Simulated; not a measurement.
# Bi2Cl4Cu2S2Se, PBE: a self-consistent calculation at fixed positions

Program: an electronic-structure code (development build), plane waves with its own PAW datasets. The cell is a crystal's, with a point defect. It was generated, and needn't be a real material.

## Input

Lengths are in Å, energies in eV and positions fractional. Keys for the starting density, mixing and convergence are left out.

```yaml
crystal:
  lattice:
    - [4.173337, 0.020953, -0.022432]
    - [2.052919, -6.518537, 0.06296]
    - [0.048588, 0.099749, -9.332979]
  atoms:
    - { symbol: Bi, position: [0.275273, 0.39864, 0.758984] }
    - { symbol: Bi, position: [0.697115, 0.600762, 0.252284] }
    - { symbol: Cl, position: [0.358814, 0.297796, 0.432872] }
    - { symbol: Cl, position: [0.617995, 0.710589, 0.945649] }
    - { symbol: Cl, position: [0.643958, 0.705765, 0.569536] }
    - { symbol: Cl, position: [0.337619, 0.283196, 0.050646] }
    - { symbol: Cu, position: [0.977085, 0.014472, 0.495386] }
    - { symbol: Cu, position: [0.006015, 0.996276, 0.997516] }
    - { symbol: S, position: [0.941016, 0.128128, 0.755374] }
    - { symbol: S, position: [0.066181, 0.888643, 0.246841] }
    - { symbol: Se, position: [0.670824, 0.877112, 0.742092] }
kpoints:
  mp_grid: { grid: [5, 3, 2], shift: [0.5, 0.5, 0.0] }
magnetization:
  spin_polarized: false
scf:
  occupations: { method: fermi_dirac }
  lower_state_search: "off"
hamiltonian:
  pseudopotentials: { kind: paw }
  xc: pbe
basis:
  ecutwfc: 420
```

## Result

- Free energy: -49634.2497 eV per cell, -4512.2045 eV per atom (its zero depends on the PAW datasets)
- Energy extrapolated to zero smearing: -49634.1929 eV per cell
- Valence electrons: 124
- k-points at the start of the run: 16
- Spin: not polarised

Electrons near each atom are the smooth valence density's integral over a sphere (radii in Å: Bi 1.40, Cl 1.28, Cu 1.40, S 1.32, Se 1.40). The spheres may overlap, only waves up to 11 Å⁻¹ are summed, and the values aren't ionic charges.

| Atom | Electrons |
|---|---|
| Bi 1 | 12.61 |
| Bi 2 | 12.58 |
| Cl 3 | 6.13 |
| Cl 4 | 6.25 |
| Cl 5 | 6.45 |
| Cl 6 | 6.14 |
| Cu 7 | 18.12 |
| Cu 8 | 18.17 |
| S 9 | 5.41 |
| S 10 | 5.22 |
| Se 11 | 15.53 |

Long-wave Fourier components of the smooth valence density, as its integral over the cell times exp(-iG·r), in electrons:

| h k l | d, Å | Re | Im |
|---|---|---|---|
| 0 0 1 | 9.331 | 0.62 | 15.1 |
| 0 1 0 | 6.528 | 26.6 | 8.35 |
| 0 1 -1 | 5.405 | -2.68 | -8.42 |
| 0 1 1 | 5.294 | 2.32 | 10.2 |
| 0 0 2 | 4.665 | 5.06 | 1.99 |
| 1 0 0 | 3.986 | 16.4 | 11.2 |
| 1 1 0 | 3.963 | 8.70 | 2.46 |
| 0 1 -2 | 3.836 | 27.0 | -9.03 |
| 0 1 2 | 3.757 | 32.5 | -10.3 |
| 1 0 1 | 3.688 | 0.33 | -9.41 |
| 1 1 1 | 3.652 | -13.1 | -14.8 |
| 1 0 -1 | 3.644 | 0.33 | -0.10 |
| 1 1 -1 | 3.644 | 13.2 | 11.5 |
| 0 2 0 | 3.264 | 22.0 | 9.18 |

This state isn't known to be the ground state.
